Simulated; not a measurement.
# NaWO3, a composed functional: a self-consistent calculation at fixed positions

Program: an electronic-structure code (development build), plane waves with its own PAW datasets. The cell is strained, with displaced atoms. It was generated, and needn't be a real material.

## Input

Lengths are in Å, energies in eV and positions fractional. Keys for the starting density, mixing and convergence are left out.

```yaml
crystal:
  lattice:
    - [3.81797, 0.008824, 0.008615]
    - [0.008824, 3.818616, -0.002678]
    - [0.008615, -0.002678, 3.893639]
  atoms:
    - { symbol: Na, position: [0.990329, 0.969266, 0.012743] }
    - { symbol: W, position: [0.491555, 0.511933, 0.490995] }
    - { symbol: O, position: [0.514389, 0.477209, 0.974171] }
    - { symbol: O, position: [0.94028, 0.473894, 0.549369] }
    - { symbol: O, position: [0.511219, 0.032189, 0.547674] }
kpoints:
  mp_grid: { grid: [3, 3, 3], shift: [0, 0, 0] }
magnetization:
  spin_polarized: false
scf:
  occupations: { method: fermi_dirac }
hamiltonian:
  pseudopotentials: { kind: paw }
  xc:
    exchange: pbe
    correlation: pbe
    exx: { coeff: 0.347, omega: 0.173 }
basis:
  ecutwfc: 420
```

## Result

The hybrid ran on the mesh above. Its free energy and density were then corrected to a 5×5×5 mesh, by adding the change that a PBE run showed between the two meshes.

- Free energy: -13574.8527 eV per cell, -2714.9705 eV per atom (its zero depends on the PAW datasets)
- Valence electrons: 41
- k-points at the start of the run: 14
- Spin: not polarised

Electrons near each atom are the smooth valence density's integral over a sphere (radii in Å: Na 1.40, W 1.40, O 0.95). The spheres may overlap, only waves up to 11 Å⁻¹ are summed, and the values aren't ionic charges.

| Atom | Electrons |
|---|---|
| Na 1 | 8.25 |
| W 2 | 13.71 |
| O 3 | 5.86 |
| O 4 | 5.95 |
| O 5 | 5.90 |

Long-wave Fourier components of the smooth valence density, as the integral over the cell of the density times exp(-iG·r), in electrons:

| h k l | d, Å | Re | Im |
|---|---|---|---|
| 0 0 1 | 3.894 | -6.44 | 2.83 |
| 0 1 0 | 3.819 | -6.79 | -0.52 |
| 1 0 0 | 3.818 | -7.13 | 2.68 |
| 1 0 1 | 2.732 | 8.24 | -1.55 |
| 0 1 -1 | 2.728 | 7.77 | 2.49 |
| 0 1 1 | 2.724 | 9.06 | 0.78 |
| 1 0 -1 | 2.720 | 9.38 | 0.17 |
| 1 1 0 | 2.706 | 8.94 | 0.63 |
| 1 -1 0 | 2.694 | 8.33 | -2.46 |
| 1 1 1 | 2.224 | 10.7 | 0.52 |
| 1 1 -1 | 2.220 | 9.96 | 4.59 |
| 1 -1 1 | 2.220 | 11.3 | -3.16 |
| 1 -1 -1 | 2.211 | 10.4 | 1.26 |
| 0 0 2 | 1.947 | 16.5 | -2.84 |

This state isn't known to be the ground state.
